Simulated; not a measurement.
# Nd2Cr2As2O2, PBEsol: a self-consistent calculation at fixed positions

Program: an electronic-structure code (development build), plane waves with its own PAW datasets. The cell is disordered. It was generated, and needn't be a real material.

## Input

Lengths are in Å, energies in eV and positions fractional. Keys for the starting density, mixing and convergence are left out.

```yaml
crystal:
  lattice:
    - [5.7107, -0.132903, -0.734303]
    - [-0.732143, 5.167469, 0.437996]
    - [0.76144, 0.010936, 4.888085]
  atoms:
    - { symbol: Nd, position: [0.554373, 0.210816, 0.529135] }
    - { symbol: Nd, position: [0.018177, 0.210837, 0.933835] }
    - { symbol: Cr, position: [0.116705, 0.740712, 0.636039] }
    - { symbol: Cr, position: [0.79761, 0.722533, 0.262191] }
    - { symbol: As, position: [0.410069, 0.951174, 0.053551] }
    - { symbol: As, position: [0.477075, 0.529814, 0.963656] }
    - { symbol: O, position: [0.998252, 0.362572, 0.417451] }
    - { symbol: O, position: [0.753089, 0.802748, 0.775664] }
kpoints:
  mp_grid: { grid: [3, 4, 4], shift: [0.5, 0.5, 0.5] }
magnetization:
  spin_polarized: false
scf:
  occupations: { method: fermi_dirac, width: 0.0754 }
  lower_state_search: "off"
hamiltonian:
  pseudopotentials: { kind: paw }
  xc: pbesol
basis:
  ecutwfc: 420
```

## Result

- Free energy: -31911.9061 eV per cell, -3988.9883 eV per atom (its zero depends on the PAW datasets)
- Energy extrapolated to zero smearing: -31911.5420 eV per cell
- Valence electrons: 98
- k-points at the start of the run: 24
- Spin: not polarised

Electrons near each atom are the smooth valence density's integral over a sphere (radii in Å: Nd 1.40, Cr 1.40, As 1.40, O 0.95). The spheres may overlap, only waves up to 11 Å⁻¹ are summed, and the values aren't ionic charges.

| Atom | Electrons |
|---|---|
| Nd 1 | 11.61 |
| Nd 2 | 11.60 |
| Cr 3 | 13.02 |
| Cr 4 | 13.07 |
| As 5 | 14.21 |
| As 6 | 14.31 |
| O 7 | 5.47 |
| O 8 | 5.51 |

Long-wave Fourier components of the smooth valence density, as the integral over the cell of the density times exp(-iG·r), in electrons:

| h k l | d, Å | Re | Im |
|---|---|---|---|
| 1 0 0 | 5.669 | -5.18 | 2.50 |
| 0 1 0 | 5.147 | 0.26 | 10.7 |
| 0 0 1 | 4.934 | 11.2 | 4.34 |
| 1 -1 0 | 4.191 | 1.42 | -5.75 |
| 1 0 1 | 3.794 | -5.55 | -3.41 |
| 0 1 1 | 3.691 | 4.09 | 1.71 |
| 1 0 -1 | 3.653 | -23.3 | -9.21 |
| 1 1 0 | 3.518 | -5.66 | -1.62 |
| 0 1 -1 | 3.445 | 1.58 | 2.42 |
| 1 -1 -1 | 3.239 | 15.7 | 17.1 |
| 1 -1 1 | 3.151 | 11.2 | 12.2 |
| 1 1 1 | 2.965 | -6.04 | -5.63 |
| 2 0 0 | 2.835 | 17.6 | 2.54 |
| 1 1 -1 | 2.773 | 10.6 | -34.7 |

This state isn't known to be the ground state. Spin polarisation was switched off, and a magnetic state may lie much lower.
